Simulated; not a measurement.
# Rb2Gd2S4, PBE: a self-consistent calculation at fixed positions

Program: an electronic-structure code (development build), plane waves with its own PAW datasets. The cell matches entry 4004090 of the Crystallography Open Database, at 1.018 times its volume per atom.

## Input

Lengths are in Å, energies in eV and positions fractional. Keys for the starting density, mixing and convergence are left out.

```yaml
crystal:
  lattice:
    - [0.0, 2.37930856, 15.33783898]
    - [4.12105841, 0.0, 0.0]
    - [0.0, -2.3792985, 7.66891949]
  atoms:
    - { symbol: Rb, position: [0.0, 0.0, 0.0], spin: 0.0 }
    - { symbol: Rb, position: [0.5, 0.5, 0.0], spin: 0.0 }
    - { symbol: Gd, position: [0.0, 0.5, 0.5], spin: 7.0 }
    - { symbol: Gd, position: [0.5, 0.0, 0.5], spin: -7.0 }
    - { symbol: S, position: [0.2324, 0.0, 0.2324], spin: 0.0 }
    - { symbol: S, position: [0.7324, 0.5, 0.2324], spin: 0.0 }
    - { symbol: S, position: [0.2676, 0.5, 0.7676], spin: 0.0 }
    - { symbol: S, position: [0.7676, 0.0, 0.7676], spin: 0.0 }
kpoints:
  mp_grid: { grid: [3, 5, 5], shift: [0.0, 0.5, 0.5] }
magnetization:
  spin_polarized: true
scf:
  occupations: { method: gaussian, width: 0.0597 }
hamiltonian:
  pseudopotentials: { kind: paw }
  xc: pbe
basis:
  ecutwfc: 420
```

## Result

- Free energy: -28822.3270 eV per cell, -3602.7909 eV per atom (its zero depends on the PAW datasets)
- Energy extrapolated to zero smearing: -28822.3270 eV per cell
- Valence electrons: 78
- k-points at the start of the run: 24
- Spin: collinear
- Total spin moment of the cell: about 0.0 μB

Electrons near each atom are the smooth valence density's integral over a sphere (radii in Å: Rb 1.40, Gd 1.40, S 1.32). The spheres may overlap, only waves up to 11 Å⁻¹ are summed, and the values aren't ionic charges. The spin moments are the program's own, from other spheres that don't overlap.

| Atom | Electrons | Spin moment, μB |
|---|---|---|
| Rb 1 | 7.48 | 0.00 |
| Rb 2 | 7.48 | 0.00 |
| Gd 3 | 15.62 | 6.90 |
| Gd 4 | 15.62 | -6.90 |
| S 5 | 5.36 | 0.00 |
| S 6 | 5.36 | 0.00 |
| S 7 | 5.36 | 0.00 |
| S 8 | 5.36 | 0.00 |

Long-wave Fourier components of the smooth valence density, as its integral over the cell times exp(-iG·r), in electrons:

| h k l | d, Å | Re | Im |
|---|---|---|---|
| 2 0 1 | 7.669 | -23.9 | 0.00 |
| 4 0 2 | 3.834 | 23.6 | 0.00 |
| 0 0 1 | 3.527 | -11.8 | 0.00 |
| 1 1 0 | 3.527 | -11.8 | 0.00 |
| 1 -1 0 | 3.527 | -11.8 | 0.00 |
| 2 0 0 | 3.409 | 19.8 | 0.00 |
| 1 1 1 | 3.409 | 19.8 | 0.00 |
| 1 -1 1 | 3.409 | 19.8 | 0.00 |
| 2 0 2 | 3.033 | 39.4 | 0.00 |
| 3 1 1 | 3.033 | 39.4 | 0.00 |
| 3 -1 1 | 3.033 | 39.4 | 0.00 |
| 4 0 1 | 2.820 | -7.00 | 0.00 |
| 3 1 2 | 2.820 | -7.00 | 0.00 |
| 3 -1 2 | 2.820 | -7.00 | 0.00 |

This state isn't known to be the ground state.
